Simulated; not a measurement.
# O2V2, PBE with spin-orbit coupling: a self-consistent calculation at fixed positions

Program: an electronic-structure code (development build), plane waves with its own PAW datasets. The cell is strained, with displaced atoms. It was generated, and needn't be a real material.

## Input

Lengths are in Å, energies in eV and positions fractional. Keys for the starting density, mixing and convergence are left out.

```yaml
crystal:
  lattice:
    - [-2.035648, 0.015463, 2.018711]
    - [2.068717, 0.006252, 2.051781]
    - [-0.009211, 4.087838, 0.021715]
  atoms:
    - { symbol: O, position: [0.997426, 0.971015, 0.924553] }
    - { symbol: O, position: [0.452916, 0.500124, 0.492696] }
    - { symbol: V, position: [0.023276, 0.053127, 0.496891], spin: 2, spin_axis: [0.61831, -0.63473, -0.46348] }
    - { symbol: V, position: [0.452394, 0.503947, 0.003179], spin: 2, spin_axis: [0.61831, -0.63473, -0.46348] }
kpoints:
  mp_grid: { grid: [6, 6, 5], shift: [0.0, 0.0, 0.5] }
magnetization:
  noncollinear: true
  spin_orbit: true
scf:
  occupations: { method: fermi_dirac, width: 0.0441 }
hamiltonian:
  pseudopotentials: { kind: paw_fr }
  xc: pbe
basis:
  ecutwfc: 420
```

## Result

- Free energy: -6959.9236 eV per cell, -1739.9809 eV per atom (its zero depends on the PAW datasets)
- Energy extrapolated to zero smearing: -6959.9163 eV per cell
- Valence electrons: 38
- k-points at the start of the run: 180
- Spin: spinor wavefunctions
- Total spin moment of the cell: about (-0.1, 0.1, 0.1) μB

Electrons near each atom are the smooth valence density's integral over a sphere (radii in Å: O 0.95, V 1.40). The spheres may overlap, only waves up to 11 Å⁻¹ are summed, and the values aren't ionic charges. The spin moments are the program's own, under a smooth weight round each atom that overlaps its neighbours', so an atom can show some of a neighbour's spin and they needn't add up to the total.

| Atom | Electrons | Spin moment (x, y, z), μB |
|---|---|---|
| O 1 | 5.92 | 0.01, -0.01, -0.01 |
| O 2 | 5.92 | -0.11, 0.08, 0.06 |
| V 3 | 13.73 | -0.89, 0.66, 0.49 |
| V 4 | 13.12 | 0.78, -0.57, -0.43 |

Long-wave Fourier components of the smooth valence density, as its integral over the cell times exp(-iG·r), in electrons:

| h k l | d, Å | Re | Im |
|---|---|---|---|
| 0 0 1 | 4.088 | -0.55 | 1.66 |
| 0 1 0 | 2.913 | -0.53 | -1.73 |
| 1 0 0 | 2.867 | 0.47 | -4.83 |
| 0 1 1 | 2.377 | -6.97 | 4.96 |
| 0 1 -1 | 2.368 | -6.24 | 1.21 |
| 1 0 1 | 2.359 | -6.80 | 1.97 |
| 1 0 -1 | 2.335 | -6.43 | -1.74 |
| 1 -1 0 | 2.052 | 17.6 | 3.40 |
| 0 0 2 | 2.044 | 16.7 | 2.81 |
| 1 1 0 | 2.035 | 16.9 | 0.38 |
| 1 -1 1 | 1.837 | -0.13 | 0.45 |
| 1 -1 -1 | 1.831 | -0.69 | -1.44 |
| 1 1 1 | 1.829 | -0.08 | 4.41 |
| 1 1 -1 | 1.814 | 0.37 | 2.50 |

This state isn't known to be the ground state.
